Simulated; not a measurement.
# W2Fe2O8, PBE: a self-consistent calculation at fixed positions

Program: an electronic-structure code (development build), plane waves with its own PAW datasets. The cell matches entry 9000223 of the Crystallography Open Database, at 0.995 times its volume per atom.

## Input

Lengths are in Å, energies in eV and positions fractional. Keys for the starting density, mixing and convergence are left out.

```yaml
crystal:
  lattice:
    - [4.744698, 0.0, 0.0]
    - [0.0, 5.710009, 0.0]
    - [-0.006928, 0.0, 4.959322]
  atoms:
    - { symbol: W, position: [0.0, 0.1808, 0.25] }
    - { symbol: W, position: [0.0, 0.8192, 0.75] }
    - { symbol: Fe, position: [0.5, 0.3215, 0.75] }
    - { symbol: Fe, position: [0.5, 0.6785, 0.25] }
    - { symbol: O, position: [0.2167, 0.1017, 0.5833] }
    - { symbol: O, position: [0.7833, 0.1017, 0.9167] }
    - { symbol: O, position: [0.7833, 0.8983, 0.4167] }
    - { symbol: O, position: [0.2167, 0.8983, 0.0833] }
    - { symbol: O, position: [0.2583, 0.39, 0.09] }
    - { symbol: O, position: [0.7417, 0.39, 0.41] }
    - { symbol: O, position: [0.7417, 0.61, 0.91] }
    - { symbol: O, position: [0.2583, 0.61, 0.59] }
kpoints:
  mp_grid: { grid: [4, 3, 4], shift: [0.0, 0.5, 0.5] }
magnetization:
  spin_polarized: false
scf:
  occupations: { method: fermi_dirac }
  lower_state_search: "off"
hamiltonian:
  pseudopotentials: { kind: paw }
  xc: pbe
basis:
  ecutwfc: 420
```

## Result

- Free energy: -34268.8101 eV per cell, -2855.7342 eV per atom (its zero depends on the PAW datasets)
- Energy extrapolated to zero smearing: -34268.6733 eV per cell
- Valence electrons: 108
- k-points at the start of the run: 16
- Spin: not polarised

Electrons near each atom are the smooth valence density's integral over a sphere (radii in Å: W 1.40, Fe 1.40, O 0.95). The spheres may overlap, only waves up to 11 Å⁻¹ are summed, and the values aren't ionic charges.

| Atom | Electrons |
|---|---|
| W 1 | 13.03 |
| W 2 | 13.03 |
| Fe 3 | 15.69 |
| Fe 4 | 15.69 |
| O 5 | 5.73 |
| O 6 | 5.73 |
| O 7 | 5.73 |
| O 8 | 5.73 |
| O 9 | 5.68 |
| O 10 | 5.68 |
| O 11 | 5.68 |
| O 12 | 5.68 |

Long-wave Fourier components of the smooth valence density, as the integral over the cell of the density times exp(-iG·r), in electrons:

| h k l | d, Å | Re | Im |
|---|---|---|---|
| 0 1 0 | 5.710 | -2.21 | 0.00 |
| 1 0 0 | 4.745 | -3.48 | 0.00 |
| 0 1 1 | 3.744 | 5.96 | 0.00 |
| 0 1 -1 | 3.744 | -5.96 | 0.00 |
| 1 1 0 | 3.649 | 22.0 | 0.00 |
| 1 -1 0 | 3.649 | 22.0 | 0.00 |
| 1 1 -1 | 2.941 | 30.8 | 0.00 |
| 1 -1 -1 | 2.941 | -30.8 | 0.00 |
| 1 1 1 | 2.938 | -31.9 | 0.00 |
| 1 -1 1 | 2.938 | 31.9 | 0.00 |
| 0 2 0 | 2.855 | -14.3 | 0.00 |
| 0 0 2 | 2.480 | -17.2 | 0.00 |
| 0 2 1 | 2.474 | -8.91 | 0.00 |
| 0 2 -1 | 2.474 | 8.91 | 0.00 |

This state isn't known to be the ground state. Spin polarisation was switched off, and a magnetic state may lie much lower.
